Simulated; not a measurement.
# TiNiSb, HSE06: a self-consistent calculation at fixed positions

Program: an electronic-structure code (development build), plane waves with its own PAW datasets. The cell is a crystal's, with a point defect. It was generated, and needn't be a real material.

## Input

Lengths are in Å, energies in eV and positions fractional. Keys for the starting density, mixing and convergence are left out.

```yaml
crystal:
  lattice:
    - [0.033922, 2.962139, 2.973736]
    - [2.922869, -0.008649, 3.016307]
    - [2.930271, 3.012112, -0.016051]
  atoms:
    - { symbol: Ti, position: [0.985536, 0.033693, 0.998115], spin: 1.0 }
    - { symbol: Ni, position: [0.205919, 0.242145, 0.235598], spin: 2.0 }
    - { symbol: Sb, position: [0.746007, 0.778192, 0.676123] }
kpoints:
  mp_grid: { grid: [3, 3, 3], shift: [0, 0, 0] }
magnetization:
  spin_polarized: true
scf:
  occupations: { method: fermi_dirac }
hamiltonian:
  pseudopotentials: { kind: paw }
  xc: hse06
basis:
  ecutwfc: 420
```

## Result

The hybrid ran on the mesh above. Its free energy and density were then corrected to a 5×5×5 mesh, by adding the change that a PBE run showed between the two meshes.

- Free energy: -14824.8809 eV per cell, -4941.6270 eV per atom (its zero depends on the PAW datasets)
- Valence electrons: 45
- k-points at the start of the run: 14
- Spin: collinear, with every site's spin moment under 0.01 μB

Electrons near each atom are the smooth valence density's integral over a sphere (radii in Å: Ti 1.40, Ni 1.38, Sb 1.40). The spheres may overlap, only waves up to 11 Å⁻¹ are summed, and the values aren't ionic charges.

| Atom | Electrons |
|---|---|
| Ti 1 | 11.35 |
| Ni 2 | 17.80 |
| Sb 3 | 13.54 |

Long-wave Fourier components of the smooth valence density, as its integral over the cell times exp(-iG·r), in electrons:

| h k l | d, Å | Re | Im |
|---|---|---|---|
| 0 0 1 | 3.454 | 4.90 | -5.57 |
| 0 1 0 | 3.442 | 10.3 | -6.46 |
| 1 1 1 | 3.430 | 5.08 | 2.96 |
| 1 0 0 | 3.378 | 11.6 | -3.40 |
| 1 1 0 | 3.002 | -14.5 | -3.95 |
| 1 0 1 | 2.991 | -13.4 | -8.40 |
| 0 1 1 | 2.909 | -14.7 | -5.80 |
| 0 1 -1 | 2.140 | 21.2 | -5.37 |
| 1 1 2 | 2.100 | 19.0 | 9.18 |
| 1 2 1 | 2.099 | 20.8 | 4.17 |
| 2 1 1 | 2.098 | 19.4 | 8.98 |
| 1 0 -1 | 2.080 | 21.2 | -0.17 |
| 1 -1 0 | 2.071 | 21.4 | 5.18 |
| 1 2 0 | 1.817 | -1.31 | 2.75 |

This state isn't known to be the ground state.
